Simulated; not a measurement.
# Ti6C4Al2B, PBE: a self-consistent calculation at fixed positions

Program: an electronic-structure code (development build), plane waves with its own PAW datasets. The cell is a crystal's, with a point defect. It was generated, and needn't be a real material.

## Input

Lengths are in Å, energies in eV and positions fractional. Keys for the starting density, mixing and convergence are left out.

```yaml
crystal:
  lattice:
    - [1.571929, 2.712387, -0.003232]
    - [-1.551429, 2.700552, 0.001217]
    - [-0.027129, -0.007094, 18.972776]
  atoms:
    - { symbol: Ti, position: [0.030263, 0.974994, 0.00309] }
    - { symbol: Ti, position: [0.028237, 0.992279, 0.506613] }
    - { symbol: C, position: [0.323718, 0.308023, 0.572211] }
    - { symbol: C, position: [0.684138, 0.676351, 0.069388] }
    - { symbol: C, position: [0.329155, 0.343606, 0.926449] }
    - { symbol: C, position: [0.643908, 0.704714, 0.43364] }
    - { symbol: Ti, position: [0.349616, 0.322649, 0.131161] }
    - { symbol: Ti, position: [0.675662, 0.672015, 0.631648] }
    - { symbol: Ti, position: [0.321459, 0.340579, 0.375144] }
    - { symbol: Ti, position: [0.696543, 0.659842, 0.871482] }
    - { symbol: Al, position: [0.993181, 0.050946, 0.248724] }
    - { symbol: Al, position: [0.978721, 0.029264, 0.752668] }
    - { symbol: B, position: [0.566629, 0.609085, 0.207584] }
kpoints:
  mp_grid: { grid: [7, 7, 1], shift: [0.0, 0.5, 0.5] }
magnetization:
  spin_polarized: false
scf:
  occupations: { method: fermi_dirac }
  lower_state_search: "off"
hamiltonian:
  pseudopotentials: { kind: paw }
  xc: pbe
basis:
  ecutwfc: 420
```

## Result

- Free energy: -17238.1015 eV per cell, -1326.0078 eV per atom (its zero depends on the PAW datasets)
- Energy extrapolated to zero smearing: -17238.0157 eV per cell
- Valence electrons: 97
- k-points at the start of the run: 25
- Spin: not polarised

Electrons near each atom are the smooth valence density's integral over a sphere (radii in Å: Ti 1.40, C 1.06, Al 1.40, B 1.15). The spheres may overlap, only waves up to 11 Å⁻¹ are summed, and the values aren't ionic charges.

| Atom | Electrons |
|---|---|
| Ti 1 | 11.22 |
| Ti 2 | 11.32 |
| C 3 | 3.95 |
| C 4 | 3.89 |
| C 5 | 3.89 |
| C 6 | 3.87 |
| Ti 7 | 11.51 |
| Ti 8 | 11.20 |
| Ti 9 | 11.16 |
| Ti 10 | 11.27 |
| Al 11 | 3.09 |
| Al 12 | 2.04 |
| B 13 | 3.37 |

Long-wave Fourier components of the smooth valence density, as its integral over the cell times exp(-iG·r), in electrons:

| h k l | d, Å | Re | Im |
|---|---|---|---|
| 0 0 1 | 18.973 | 0.65 | -2.14 |
| 0 0 2 | 9.486 | 22.4 | -2.78 |
| 0 0 3 | 6.324 | -2.72 | 2.08 |
| 0 0 4 | 4.743 | -17.3 | 1.97 |
| 0 0 5 | 3.795 | 2.61 | -0.90 |
| 0 0 6 | 3.162 | 9.17 | -4.78 |
| 1 0 0 | 2.714 | -3.60 | -1.25 |
| 0 0 7 | 2.710 | -0.59 | 0.71 |
| 1 1 0 | 2.706 | -5.09 | -1.39 |
| 0 1 0 | 2.696 | -3.85 | 2.05 |
| 1 0 -1 | 2.688 | 13.3 | -1.24 |
| 1 0 1 | 2.686 | -13.4 | 3.62 |
| 1 1 -1 | 2.680 | -11.3 | 2.33 |
| 1 1 1 | 2.679 | 12.5 | -0.72 |

This state isn't known to be the ground state.
